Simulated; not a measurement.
# Ta2S6O2, r2SCAN: a self-consistent calculation at fixed positions

Program: an electronic-structure code (development build), plane waves with its own PAW datasets. The cell is a known structure type with other elements put in, then strained and with its atoms displaced. It was generated, and needn't be a real material.

## Input

Lengths are in Å, energies in eV and positions fractional. Keys for the starting density, mixing and convergence are left out.

```yaml
crystal:
  lattice:
    - [6.751772, -0.109009, -0.292299]
    - [-0.053349, 3.340963, 0.005386]
    - [-3.353061, 0.062124, 8.408027]
  atoms:
    - { symbol: Ta, position: [0.347264, 0.326932, 0.299984] }
    - { symbol: Ta, position: [0.673892, 0.851208, 0.693796] }
    - { symbol: S, position: [0.944037, 0.327689, 0.199618] }
    - { symbol: S, position: [0.068102, 0.860149, 0.806403] }
    - { symbol: S, position: [0.469312, 0.846853, 0.162886] }
    - { symbol: S, position: [0.529566, 0.347131, 0.859105] }
    - { symbol: S, position: [0.699977, 0.370311, 0.509495] }
    - { symbol: S, position: [0.2912, 0.90225, 0.496241] }
    - { symbol: O, position: [0.123797, 0.867069, 0.093443] }
    - { symbol: O, position: [0.86049, 0.335898, 0.920775] }
kpoints:
  mp_grid: { grid: [3, 5, 2], shift: [0.5, 0.0, 0.0] }
magnetization:
  spin_polarized: false
scf:
  occupations: { method: cold, width: 0.0129 }
  lower_state_search: "off"
hamiltonian:
  pseudopotentials: { kind: paw }
  xc: r2scan
basis:
  ecutwfc: 500
```

## Result

- Free energy: -26457.2472 eV per cell, -2645.7247 eV per atom (its zero depends on the PAW datasets)
- Energy extrapolated to zero smearing: -26457.2472 eV per cell
- Valence electrons: 74
- k-points at the start of the run: 16
- Spin: not polarised

Electrons near each atom are the smooth valence density's integral over a sphere (radii in Å: Ta 1.40, S 1.32, O 0.95). The spheres may overlap, only waves up to 11 Å⁻¹ are summed, and the values aren't ionic charges.

| Atom | Electrons |
|---|---|
| Ta 1 | 11.28 |
| Ta 2 | 11.13 |
| S 3 | 5.00 |
| S 4 | 5.07 |
| S 5 | 5.33 |
| S 6 | 5.11 |
| S 7 | 5.63 |
| S 8 | 5.44 |
| O 9 | 5.39 |
| O 10 | 5.39 |

Long-wave Fourier components of the smooth valence density, as its integral over the cell times exp(-iG·r), in electrons:

| h k l | d, Å | Re | Im |
|---|---|---|---|
| 0 0 1 | 8.255 | 1.19 | -0.86 |
| 1 0 -1 | 6.338 | 30.2 | -0.98 |
| 1 0 0 | 6.161 | -6.73 | 0.62 |
| 1 0 -2 | 4.353 | 0.94 | 1.97 |
| 1 0 1 | 4.183 | -7.57 | 0.70 |
| 0 0 2 | 4.128 | -9.63 | -0.66 |
| 2 0 -1 | 3.375 | -1.99 | 2.66 |
| 0 1 0 | 3.340 | 2.67 | -1.83 |
| 2 0 -2 | 3.169 | 6.11 | -1.50 |
| 0 1 1 | 3.097 | -7.85 | 3.72 |
| 0 1 -1 | 3.095 | 7.31 | -4.51 |
| 2 0 0 | 3.081 | -2.40 | 0.24 |
| 1 0 -3 | 3.015 | -1.44 | 3.73 |
| 1 -1 -1 | 2.993 | -2.54 | -0.97 |

This state isn't known to be the ground state.
